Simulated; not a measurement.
# GeCu2Se4Cd, PBE: a self-consistent calculation at fixed positions

Program: an electronic-structure code (development build), plane waves with its own PAW datasets. The cell matches entry 1531472 of the Crystallography Open Database, at 1.042 times its volume per atom.

## Input

Lengths are in Å, energies in eV and positions fractional. Keys for the starting density, mixing and convergence are left out.

```yaml
crystal:
  lattice:
    - [0.0, 5.827589, 0.0]
    - [5.827589, 0.0, 0.0]
    - [2.913795, 2.913795, -5.602979]
  atoms:
    - { symbol: Ge, position: [0.5, 0.5, 0.0] }
    - { symbol: Cu, position: [0.25, 0.75, 0.5] }
    - { symbol: Cu, position: [0.75, 0.25, 0.5] }
    - { symbol: Se, position: [0.4042, 0.4042, 0.7326] }
    - { symbol: Se, position: [0.5958, 0.1368, 0.2674] }
    - { symbol: Se, position: [0.8632, 0.8632, 0.7326] }
    - { symbol: Se, position: [0.1368, 0.5958, 0.2674] }
    - { symbol: Cd, position: [0.0, 0.0, 0.0] }
kpoints:
  mp_grid: { grid: [4, 4, 3], shift: [0.0, 0.0, 0.0] }
magnetization:
  spin_polarized: false
scf:
  occupations: { method: methfessel_paxton, width: 0.0341 }
  lower_state_search: "off"
hamiltonian:
  pseudopotentials: { kind: paw }
  xc: pbe
basis:
  ecutwfc: 420
```

## Result

- Free energy: -47678.8078 eV per cell, -5959.8510 eV per atom (its zero depends on the PAW datasets)
- Energy extrapolated to zero smearing: -47678.8077 eV per cell
- Valence electrons: 136
- k-points at the start of the run: 17
- Spin: not polarised

Electrons near each atom are the smooth valence density's integral over a sphere (radii in Å: Ge 1.40, Cu 1.40, Se 1.40, Cd 1.40). The spheres may overlap, only waves up to 11 Å⁻¹ are summed, and the values aren't ionic charges.

| Atom | Electrons |
|---|---|
| Ge 1 | 13.01 |
| Cu 2 | 18.54 |
| Cu 3 | 18.54 |
| Se 4 | 15.11 |
| Se 5 | 15.11 |
| Se 6 | 15.11 |
| Se 7 | 15.11 |
| Cd 8 | 18.68 |

Long-wave Fourier components of the smooth valence density, as its integral over the cell times exp(-iG·r), in electrons:

| h k l | d, Å | Re | Im |
|---|---|---|---|
| 0 0 1 | 5.603 | -11.3 | 0.00 |
| 0 1 0 | 5.170 | 0.45 | 0.00 |
| 0 1 1 | 5.170 | 0.45 | 0.00 |
| 1 0 0 | 5.170 | 0.45 | 0.00 |
| 1 0 1 | 5.170 | 0.45 | 0.00 |
| 1 1 1 | 4.121 | -4.93 | 0.00 |
| 1 -1 0 | 4.121 | -4.93 | 0.00 |
| 1 1 2 | 3.320 | 54.7 | -45.2 |
| 1 1 0 | 3.320 | 54.7 | 45.2 |
| 1 -1 1 | 3.320 | 54.7 | 45.2 |
| 1 -1 -1 | 3.320 | 54.7 | -45.2 |
| 0 1 2 | 3.145 | 8.79 | 0.00 |
| 1 0 2 | 3.145 | 8.79 | 0.00 |
| 0 1 -1 | 3.145 | 8.79 | 0.00 |

This state isn't known to be the ground state.
